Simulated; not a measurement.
# As2O6Tl6B2, r2SCAN: a self-consistent calculation at fixed positions

Program: an electronic-structure code (development build), plane waves with its own PAW datasets. The cell is a known structure type with other elements put in, at an estimated volume. It was generated, and needn't be a real material.

## Input

Lengths are in Å, energies in eV and positions fractional. Keys for the starting density, mixing and convergence are left out.

```yaml
crystal:
  lattice:
    - [5.265553, 0.0, 0.0]
    - [-2.632776, 4.560104, 0.0]
    - [0.0, 0.0, 12.960041]
  atoms:
    - { symbol: As, position: [0.0, 0.0, 0.0] }
    - { symbol: As, position: [0.0, 0.0, 0.5] }
    - { symbol: O, position: [0.5225, 0.045, 0.25] }
    - { symbol: O, position: [0.4775, 0.5225, 0.75] }
    - { symbol: O, position: [0.955, 0.4775, 0.25] }
    - { symbol: O, position: [0.4775, 0.955, 0.75] }
    - { symbol: O, position: [0.5225, 0.4775, 0.25] }
    - { symbol: O, position: [0.045, 0.5225, 0.75] }
    - { symbol: Tl, position: [0.33333, 0.66667, 0.09945] }
    - { symbol: Tl, position: [0.66666, 0.33333, 0.59945] }
    - { symbol: Tl, position: [0.33333, 0.66667, 0.40055] }
    - { symbol: Tl, position: [0.66667, 0.33334, 0.90055] }
    - { symbol: B, position: [0.33333, 0.66667, 0.75] }
    - { symbol: B, position: [0.66666, 0.33333, 0.25] }
    - { symbol: Tl, position: [0.0, 0.0, 0.25] }
    - { symbol: Tl, position: [0.0, 0.0, 0.75] }
kpoints:
  mp_grid: { grid: [4, 4, 2], shift: [0.0, 0.0, 0.5] }
magnetization:
  spin_polarized: false
scf:
  occupations: { method: fermi_dirac }
  lower_state_search: "off"
hamiltonian:
  pseudopotentials: { kind: paw }
  xc: r2scan
basis:
  ecutwfc: 500
```

## Result

- Free energy: -82205.1111 eV per cell, -5137.8194 eV per atom (its zero depends on the PAW datasets)
- Energy extrapolated to zero smearing: -82205.0187 eV per cell
- Valence electrons: 150
- k-points at the start of the run: 4
- Spin: not polarised

Electrons near each atom are the smooth valence density's integral over a sphere (radii in Å: As 1.40, O 0.95, Tl 1.40, B 1.15). The spheres may overlap, only waves up to 11 Å⁻¹ are summed, and the values aren't ionic charges.

| Atom | Electrons |
|---|---|
| As 1 | 13.68 |
| As 2 | 13.68 |
| O 3 | 5.89 |
| O 4 | 5.89 |
| O 5 | 5.89 |
| O 6 | 5.89 |
| O 7 | 5.89 |
| O 8 | 5.89 |
| Tl 9 | 11.11 |
| Tl 10 | 11.11 |
| Tl 11 | 11.11 |
| Tl 12 | 11.11 |
| B 13 | 6.21 |
| B 14 | 6.21 |
| Tl 15 | 11.11 |
| Tl 16 | 11.11 |

Long-wave Fourier components of the smooth valence density, as its integral over the cell times exp(-iG·r), in electrons:

| h k l | d, Å | Re | Im |
|---|---|---|---|
| 0 0 2 | 6.480 | -20.1 | 0.00 |
| 0 1 0 | 4.560 | 11.8 | 0.00 |
| 1 0 0 | 4.560 | 11.8 | 0.00 |
| 1 -1 0 | 4.560 | 11.8 | 0.00 |
| 0 1 1 | 4.302 | 9.57 | 0.00 |
| 0 1 -1 | 4.302 | -9.57 | 0.00 |
| 1 0 1 | 4.302 | -9.57 | 0.00 |
| 1 0 -1 | 4.302 | 9.57 | 0.00 |
| 1 -1 1 | 4.302 | 9.57 | 0.00 |
| 1 -1 -1 | 4.302 | -9.57 | 0.00 |
| 0 1 2 | 3.729 | 12.4 | 0.00 |
| 0 1 -2 | 3.729 | 12.4 | 0.00 |
| 1 0 2 | 3.729 | 12.4 | 0.00 |
| 1 0 -2 | 3.729 | 12.4 | 0.00 |

This state isn't known to be the ground state.
